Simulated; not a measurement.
# SnMnF6, PBE: a self-consistent calculation at fixed positions

Program: an electronic-structure code (development build), plane waves with its own PAW datasets. The cell matches entry 1537431 of the Crystallography Open Database, at 1.034 times its volume per atom.

## Input

Lengths are in Å, energies in eV and positions fractional. Keys for the starting density, mixing and convergence are left out.

```yaml
crystal:
  lattice:
    - [2.734956, 4.737075, 0.0]
    - [-2.734956, 4.737075, 0.0]
    - [0.0, -3.15805, 4.764182]
  atoms:
    - { symbol: Sn, position: [0.0, 0.0, 0.0] }
    - { symbol: Mn, position: [0.5, 0.5, 0.5] }
    - { symbol: F, position: [0.421, 0.809, 0.249] }
    - { symbol: F, position: [0.019, 0.421, 0.249] }
    - { symbol: F, position: [0.809, 0.019, 0.249] }
    - { symbol: F, position: [0.579, 0.191, 0.751] }
    - { symbol: F, position: [0.981, 0.579, 0.751] }
    - { symbol: F, position: [0.191, 0.981, 0.751] }
kpoints:
  mp_grid: { grid: [4, 4, 4], shift: [0.0, 0.0, 0.0] }
magnetization:
  spin_polarized: false
scf:
  occupations: { method: fermi_dirac }
  lower_state_search: "off"
hamiltonian:
  pseudopotentials: { kind: paw }
  xc: pbe
basis:
  ecutwfc: 420
```

## Result

- Free energy: -14769.8129 eV per cell, -1846.2266 eV per atom (its zero depends on the PAW datasets)
- Energy extrapolated to zero smearing: -14769.6373 eV per cell
- Valence electrons: 71
- k-points at the start of the run: 14
- Spin: not polarised

Electrons near each atom are the smooth valence density's integral over a sphere (radii in Å: Sn 1.40, Mn 1.40, F 0.96). The spheres may overlap, only waves up to 11 Å⁻¹ are summed, and the values aren't ionic charges.

| Atom | Electrons |
|---|---|
| Sn 1 | 12.33 |
| Mn 2 | 13.41 |
| F 3 | 6.64 |
| F 4 | 6.64 |
| F 5 | 6.64 |
| F 6 | 6.64 |
| F 7 | 6.64 |
| F 8 | 6.64 |

Long-wave Fourier components of the smooth valence density, as its integral over the cell times exp(-iG·r), in electrons:

| h k l | d, Å | Re | Im |
|---|---|---|---|
| 0 0 1 | 4.764 | -1.59 | 0.00 |
| 0 1 0 | 4.497 | 4.14 | 0.00 |
| 1 0 0 | 4.497 | 4.14 | 0.00 |
| 1 1 -1 | 4.497 | 4.14 | 0.00 |
| 0 1 -1 | 3.948 | 17.0 | 0.00 |
| 1 0 -1 | 3.948 | 17.0 | 0.00 |
| 1 1 0 | 3.948 | 17.0 | 0.00 |
| 1 1 -2 | 2.853 | 21.2 | 0.00 |
| 0 1 1 | 2.853 | 21.2 | 0.00 |
| 1 0 1 | 2.853 | 21.2 | 0.00 |
| 1 2 -1 | 2.735 | 3.40 | 0.00 |
| 1 -1 0 | 2.735 | 3.40 | 0.00 |
| 2 1 -1 | 2.735 | 3.40 | 0.00 |
| 0 1 -2 | 2.447 | -6.98 | 0.00 |

This state isn't known to be the ground state.
